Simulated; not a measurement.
# Br6Ce2, PBE: a self-consistent calculation at fixed positions

Program: an electronic-structure code (development build), plane waves with its own PAW datasets. The cell is a known structure type with other elements put in, then strained and with its atoms displaced. It was generated, and needn't be a real material.

## Input

Lengths are in Å, energies in eV and positions fractional. Keys for the starting density, mixing and convergence are left out.

```yaml
crystal:
  lattice:
    - [3.909244, 7.045224, 0.05223]
    - [-3.970803, 7.080765, 0.029584]
    - [0.01262, 0.026324, 4.604492]
  atoms:
    - { symbol: Br, position: [0.278977, 0.084882, 0.29572] }
    - { symbol: Br, position: [0.916401, 0.375416, 0.722209] }
    - { symbol: Br, position: [0.622304, 0.279239, 0.227942] }
    - { symbol: Br, position: [0.705392, 0.92393, 0.7575] }
    - { symbol: Br, position: [0.073667, 0.615902, 0.270067] }
    - { symbol: Br, position: [0.36009, 0.704593, 0.795555] }
    - { symbol: Ce, position: [0.674184, 0.67825, 0.222443] }
    - { symbol: Ce, position: [0.339984, 0.328921, 0.751857] }
kpoints:
  mp_grid: { grid: [3, 3, 4], shift: [0.0, 0.0, 0.0] }
magnetization:
  spin_polarized: false
scf:
  occupations: { method: fermi_dirac }
  lower_state_search: "off"
hamiltonian:
  pseudopotentials: { kind: paw }
  xc: pbe
basis:
  ecutwfc: 420
```

## Result

- Free energy: -29864.5278 eV per cell, -3733.0660 eV per atom (its zero depends on the PAW datasets)
- Energy extrapolated to zero smearing: -29864.1802 eV per cell
- Valence electrons: 66
- k-points at the start of the run: 19
- Spin: not polarised

Electrons near each atom are the smooth valence density's integral over a sphere (radii in Å: Br 1.40, Ce 1.40). The spheres may overlap, only waves up to 11 Å⁻¹ are summed, and the values aren't ionic charges.

| Atom | Electrons |
|---|---|
| Br 1 | 6.07 |
| Br 2 | 6.07 |
| Br 3 | 6.08 |
| Br 4 | 6.10 |
| Br 5 | 6.10 |
| Br 6 | 6.06 |
| Ce 7 | 9.14 |
| Ce 8 | 9.15 |

Long-wave Fourier components of the smooth valence density, as its integral over the cell times exp(-iG·r), in electrons:

| h k l | d, Å | Re | Im |
|---|---|---|---|
| 1 1 0 | 7.062 | -11.8 | 1.40 |
| 0 1 0 | 6.908 | -9.67 | -0.48 |
| 1 0 0 | 6.855 | -9.75 | 0.13 |
| 0 0 1 | 4.604 | 0.85 | 0.12 |
| 1 2 0 | 4.058 | 3.85 | -1.07 |
| 2 1 0 | 4.026 | 1.72 | -3.06 |
| 1 -1 0 | 3.940 | 2.46 | -0.22 |
| 1 1 1 | 3.877 | -2.90 | 1.50 |
| 1 0 1 | 3.841 | 2.38 | 0.94 |
| 1 1 -1 | 3.837 | 6.63 | -0.93 |
| 0 1 1 | 3.832 | 4.10 | 2.06 |
| 0 1 -1 | 3.830 | -5.88 | 2.60 |
| 1 0 -1 | 3.804 | -7.58 | 2.31 |
| 2 2 0 | 3.531 | -7.24 | 0.74 |

This state isn't known to be the ground state.
